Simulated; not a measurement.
# MoCl6Cs2, PBE: a self-consistent calculation at fixed positions

Program: an electronic-structure code (development build), plane waves with its own PAW datasets. The cell is a known structure type with other elements put in, then strained and with its atoms displaced. It was generated, and needn't be a real material.

## Input

Lengths are in Å, energies in eV and positions fractional. Keys for the starting density, mixing and convergence are left out.

```yaml
crystal:
  lattice:
    - [-0.000626, 5.052894, 5.05544]
    - [5.052557, 0.000803, 5.054011]
    - [5.052518, 5.051425, 0.000843]
  atoms:
    - { symbol: Mo, position: [0.995685, 0.997455, 0.003353] }
    - { symbol: Cl, position: [0.762182, 0.235292, 0.231375] }
    - { symbol: Cl, position: [0.230566, 0.776713, 0.230108] }
    - { symbol: Cl, position: [0.239734, 0.764862, 0.761626] }
    - { symbol: Cl, position: [0.765044, 0.230837, 0.771161] }
    - { symbol: Cl, position: [0.239196, 0.24067, 0.759228] }
    - { symbol: Cl, position: [0.768715, 0.756415, 0.237211] }
    - { symbol: Cs, position: [0.253694, 0.261065, 0.251161] }
    - { symbol: Cs, position: [0.737826, 0.746955, 0.759378] }
kpoints:
  mp_grid: { grid: [3, 3, 3], shift: [0.0, 0.0, 0.0] }
magnetization:
  spin_polarized: false
scf:
  occupations: { method: fermi_dirac }
  lower_state_search: "off"
hamiltonian:
  pseudopotentials: { kind: paw }
  xc: pbe
basis:
  ecutwfc: 420
```

## Result

- Free energy: -22787.2441 eV per cell, -2531.9160 eV per atom (its zero depends on the PAW datasets)
- Energy extrapolated to zero smearing: -22787.0826 eV per cell
- Valence electrons: 74
- k-points at the start of the run: 14
- Spin: not polarised

Electrons near each atom are the smooth valence density's integral over a sphere (radii in Å: Mo 1.40, Cl 1.28, Cs 1.40). The spheres may overlap, only waves up to 11 Å⁻¹ are summed, and the values aren't ionic charges.

| Atom | Electrons |
|---|---|
| Mo 1 | 12.65 |
| Cl 2 | 6.26 |
| Cl 3 | 6.26 |
| Cl 4 | 6.24 |
| Cl 5 | 6.26 |
| Cl 6 | 6.22 |
| Cl 7 | 6.25 |
| Cs 8 | 6.70 |
| Cs 9 | 6.70 |

Long-wave Fourier components of the smooth valence density, as the integral over the cell of the density times exp(-iG·r), in electrons:

| h k l | d, Å | Re | Im |
|---|---|---|---|
| 1 0 0 | 5.836 | 14.1 | 0.24 |
| 1 1 1 | 5.835 | 15.8 | 0.21 |
| 0 1 0 | 5.834 | 14.3 | 0.14 |
| 0 0 1 | 5.834 | 15.3 | -0.18 |
| 1 1 0 | 5.054 | 10.4 | 0.45 |
| 0 1 1 | 5.053 | 10.5 | 0.31 |
| 1 0 1 | 5.052 | 10.6 | 0.06 |
| 2 1 1 | 3.574 | 8.47 | 0.74 |
| 1 0 -1 | 3.574 | 8.42 | 1.62 |
| 1 2 1 | 3.573 | 8.40 | -0.61 |
| 1 -1 0 | 3.573 | 8.62 | -0.04 |
| 1 1 2 | 3.572 | 8.65 | -0.63 |
| 0 1 -1 | 3.572 | 8.59 | 0.39 |
| 2 1 0 | 3.048 | 7.75 | 0.66 |

This state isn't known to be the ground state.
